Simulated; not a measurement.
# KBiCs2Cl6, Hartree-Fock: a self-consistent calculation at fixed positions

Program: an electronic-structure code (development build), plane waves with its own PAW datasets. The cell is a known structure type with other elements put in, at an estimated volume. It was generated, and needn't be a real material.

## Input

Lengths are in Å, energies in eV and positions fractional. Keys for the starting density, mixing and convergence are left out.

```yaml
crystal:
  lattice:
    - [0.0, 5.558755, 5.558755]
    - [5.558755, 0.0, 5.558755]
    - [5.558755, 5.558755, 0.0]
  atoms:
    - { symbol: K, position: [0.0, 0.0, 0.0] }
    - { symbol: Bi, position: [0.5, 0.5, 0.5] }
    - { symbol: Cs, position: [0.25, 0.25, 0.25] }
    - { symbol: Cs, position: [0.75, 0.75, 0.75] }
    - { symbol: Cl, position: [0.7477, 0.2523, 0.2523] }
    - { symbol: Cl, position: [0.2523, 0.7477, 0.2523] }
    - { symbol: Cl, position: [0.2523, 0.7477, 0.7477] }
    - { symbol: Cl, position: [0.7477, 0.2523, 0.7477] }
    - { symbol: Cl, position: [0.2523, 0.2523, 0.7477] }
    - { symbol: Cl, position: [0.7477, 0.7477, 0.2523] }
kpoints:
  mp_grid: { grid: [2, 2, 2], shift: [0, 0, 0] }
magnetization:
  spin_polarized: false
scf:
  occupations: { method: gaussian, width: 0.0131 }
hamiltonian:
  pseudopotentials: { kind: paw }
  xc: hf
basis:
  ecutwfc: 420
```

## Result

The hybrid ran on the mesh above. Its free energy and density were then corrected to a 3×3×3 mesh, by adding the change that a PBE run showed between the two meshes.

- Free energy: -31400.5737 eV per cell, -3140.0574 eV per atom (its zero depends on the PAW datasets)
- Valence electrons: 84
- k-points at the start of the run: 3
- Spin: not polarised

Electrons near each atom are the smooth valence density's integral over a sphere (radii in Å: K 1.40, Bi 1.40, Cs 1.40, Cl 1.28). The spheres may overlap, only waves up to 11 Å⁻¹ are summed, and the values aren't ionic charges.

| Atom | Electrons |
|---|---|
| K 1 | 7.95 |
| Bi 2 | 12.31 |
| Cs 3 | 6.65 |
| Cs 4 | 6.65 |
| Cl 5 | 6.27 |
| Cl 6 | 6.27 |
| Cl 7 | 6.27 |
| Cl 8 | 6.27 |
| Cl 9 | 6.27 |
| Cl 10 | 6.27 |

Long-wave Fourier components of the smooth valence density, as its integral over the cell times exp(-iG·r), in electrons:

| h k l | d, Å | Re | Im |
|---|---|---|---|
| 0 0 1 | 6.419 | -5.25 | 0.00 |
| 0 1 0 | 6.419 | -5.25 | 0.00 |
| 1 0 0 | 6.419 | -5.25 | 0.00 |
| 1 1 1 | 6.419 | -5.25 | 0.00 |
| 0 1 1 | 5.559 | 18.3 | 0.00 |
| 1 0 1 | 5.559 | 18.3 | 0.00 |
| 1 1 0 | 5.559 | 18.3 | 0.00 |
| 0 1 -1 | 3.931 | 15.2 | 0.00 |
| 1 0 -1 | 3.931 | 15.2 | 0.00 |
| 1 1 2 | 3.931 | 15.2 | 0.00 |
| 1 2 1 | 3.931 | 15.2 | 0.00 |
| 1 -1 0 | 3.931 | 15.2 | 0.00 |
| 2 1 1 | 3.931 | 15.2 | 0.00 |
| 0 1 2 | 3.352 | -2.91 | 0.00 |

This state isn't known to be the ground state.
